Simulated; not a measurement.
# Ba4Ti3O16, PBE: a self-consistent calculation at fixed positions

Program: an electronic-structure code (development build), plane waves with its own PAW datasets. The cell is a crystal's, with a point defect. It was generated, and needn't be a real material.

## Input

Lengths are in Å, energies in eV and positions fractional. Keys for the starting density, mixing and convergence are left out.

```yaml
crystal:
  lattice:
    - [-2.867592, 8.514634, 6.516656]
    - [5.689349, 0.015368, -0.040024]
    - [2.898329, 2.926321, -6.618343]
  atoms:
    - { symbol: Ba, position: [0.43687, 0.632847, 0.184049] }
    - { symbol: Ba, position: [0.938909, 0.62904, 0.692031] }
    - { symbol: Ba, position: [0.0623, 0.372832, 0.314557] }
    - { symbol: Ba, position: [0.566359, 0.377169, 0.811173] }
    - { symbol: Ti, position: [0.186814, 0.11944, 0.937873] }
    - { symbol: Ti, position: [0.314214, 0.864849, 0.566069] }
    - { symbol: Ti, position: [0.811955, 0.875871, 0.062116] }
    - { symbol: O, position: [0.087241, 0.279852, 0.992727] }
    - { symbol: O, position: [0.585796, 0.279709, 0.484638] }
    - { symbol: O, position: [0.391539, 0.911295, 0.793583] }
    - { symbol: O, position: [0.888907, 0.905346, 0.291244] }
    - { symbol: O, position: [0.206097, 0.827039, 0.104129] }
    - { symbol: O, position: [0.704475, 0.818036, 0.611023] }
    - { symbol: O, position: [0.160338, 0.685399, 0.562141] }
    - { symbol: O, position: [0.662057, 0.692102, 0.055634] }
    - { symbol: O, position: [0.408412, 0.716678, 0.512643] }
    - { symbol: O, position: [0.907312, 0.718061, 0.010362] }
    - { symbol: O, position: [0.108782, 0.089261, 0.702425] }
    - { symbol: O, position: [0.613184, 0.086929, 0.207891] }
    - { symbol: O, position: [0.288578, 0.17469, 0.392752] }
    - { symbol: O, position: [0.796822, 0.171865, 0.895843] }
    - { symbol: O, position: [0.338019, 0.308319, 0.939773] }
    - { symbol: O, position: [0.838876, 0.31509, 0.433897] }
kpoints:
  mp_grid: { grid: [2, 4, 3], shift: [0.5, 0.5, 0.5] }
magnetization:
  spin_polarized: false
scf:
  occupations: { method: fermi_dirac }
  lower_state_search: "off"
hamiltonian:
  pseudopotentials: { kind: paw }
  xc: pbe
basis:
  ecutwfc: 420
```

## Result

- Free energy: -40369.4941 eV per cell, -1755.1954 eV per atom (its zero depends on the PAW datasets)
- Energy extrapolated to zero smearing: -40368.7471 eV per cell
- Valence electrons: 172
- k-points at the start of the run: 12
- Spin: not polarised

Electrons near each atom are the smooth valence density's integral over a sphere (radii in Å: Ba 1.40, Ti 1.40, O 0.95). The spheres may overlap, only waves up to 11 Å⁻¹ are summed, and the values aren't ionic charges.

| Atom | Electrons |
|---|---|
| Ba 1 | 7.31 |
| Ba 2 | 7.32 |
| Ba 3 | 7.32 |
| Ba 4 | 7.32 |
| Ti 5 | 13.09 |
| Ti 6 | 13.12 |
| Ti 7 | 13.45 |
| O 8 | 5.53 |
| O 9 | 5.18 |
| O 10 | 5.55 |
| O 11 | 5.54 |
| O 12 | 5.65 |
| O 13 | 5.18 |
| O 14 | 5.59 |
| O 15 | 5.60 |
| O 16 | 5.60 |
| O 17 | 5.57 |
| O 18 | 5.54 |
| O 19 | 5.18 |
| O 20 | 5.54 |
| O 21 | 5.62 |
| O 22 | 5.59 |
| O 23 | 5.17 |

Long-wave Fourier components of the smooth valence density, as its integral over the cell times exp(-iG·r), in electrons:

| h k l | d, Å | Re | Im |
|---|---|---|---|
| 1 0 0 | 10.422 | 4.70 | -10.2 |
| 0 0 1 | 7.016 | 10.5 | 4.34 |
| 1 0 -1 | 6.572 | -0.24 | 11.5 |
| 1 0 1 | 5.279 | 18.2 | 7.29 |
| 1 -1 -1 | 5.248 | 17.6 | 6.25 |
| 2 0 0 | 5.211 | -17.0 | 6.78 |
| 0 1 0 | 5.194 | 18.2 | 8.26 |
| 0 1 1 | 5.030 | 8.90 | -3.66 |
| 1 -1 0 | 4.987 | 8.82 | -2.85 |
| 2 0 -1 | 4.745 | -9.25 | -3.36 |
| 2 -1 -1 | 4.406 | -4.33 | -7.98 |
| 1 1 0 | 4.372 | -3.25 | -9.04 |
| 1 1 1 | 4.044 | -0.25 | 8.58 |
| 2 -1 0 | 4.023 | 0.21 | 8.78 |

This state isn't known to be the ground state.
